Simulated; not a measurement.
# PbICl2, r2SCAN: a self-consistent calculation at fixed positions

Program: an electronic-structure code (development build), plane waves with its own PAW datasets. The system is an isolated atom, molecule or cluster in a periodic box.

## Input

Lengths are in Å, energies in eV and positions fractional. Keys for the starting density, mixing and convergence are left out.

```yaml
crystal:
  lattice:
    - [11.115978, 0.0, 0.0]
    - [0.0, 13.125288, 0.0]
    - [0.0, 0.0, 12.385397]
  atoms:
    - { symbol: Pb, position: [0.566548868, 0.495124749, 0.530593057] }
    - { symbol: I, position: [0.594056259, 0.656200947, 0.364337258] }
    - { symbol: Cl, position: [0.515021574, 0.343799053, 0.428187164] }
    - { symbol: Cl, position: [0.405943741, 0.541830587, 0.635662742] }
kpoints:
  mp_grid: { grid: [1, 1, 1], shift: [0.0, 0.0, 0.0] }
magnetization:
  spin_polarized: false
scf:
  occupations: { method: fermi_dirac, width: 0.0886 }
  lower_state_search: "off"
hamiltonian:
  pseudopotentials: { kind: paw }
  xc: r2scan
total_charge: 1
basis:
  ecutwfc: 500
```

## Result

- Free energy: -21610.3990 eV per cell, -5402.5998 eV per atom (its zero depends on the PAW datasets)
- Energy extrapolated to zero smearing: -21610.3334 eV per cell
- Valence electrons: 44
- k-points at the start of the run: 1
- Spin: not polarised

Electrons near each atom are the smooth valence density's integral over a sphere (radii in Å: Pb 1.40, I 1.40, Cl 1.28). The spheres may overlap, only waves up to 11 Å⁻¹ are summed, and the values aren't ionic charges.

| Atom | Electrons |
|---|---|
| Pb 1 | 11.93 |
| I 2 | 14.87 |
| Cl 3 | 6.08 |
| Cl 4 | 6.16 |

Long-wave Fourier components of the smooth valence density, as its integral over the cell times exp(-iG·r), in electrons:

| h k l | d, Å | Re | Im |
|---|---|---|---|
| 0 1 0 | 13.125 | -32.1 | 9.23 |
| 0 0 1 | 12.385 | -33.7 | -7.65 |
| 1 0 0 | 11.116 | -37.0 | 10.9 |
| 0 1 1 | 9.008 | 31.5 | -3.30 |
| 0 1 -1 | 9.008 | 19.0 | -5.76 |
| 1 1 0 | 8.483 | 21.5 | -13.1 |
| 1 -1 0 | 8.483 | 32.7 | -0.17 |
| 1 0 1 | 8.273 | 37.2 | -2.41 |
| 1 0 -1 | 8.273 | 20.2 | -15.0 |
| 1 1 1 | 6.998 | -27.9 | 13.3 |
| 1 1 -1 | 6.998 | -8.17 | 4.05 |
| 1 -1 1 | 6.998 | -25.6 | -3.69 |
| 1 -1 -1 | 6.998 | -24.3 | 9.64 |
| 0 2 0 | 6.563 | 8.89 | -10.5 |

This state isn't known to be the ground state.
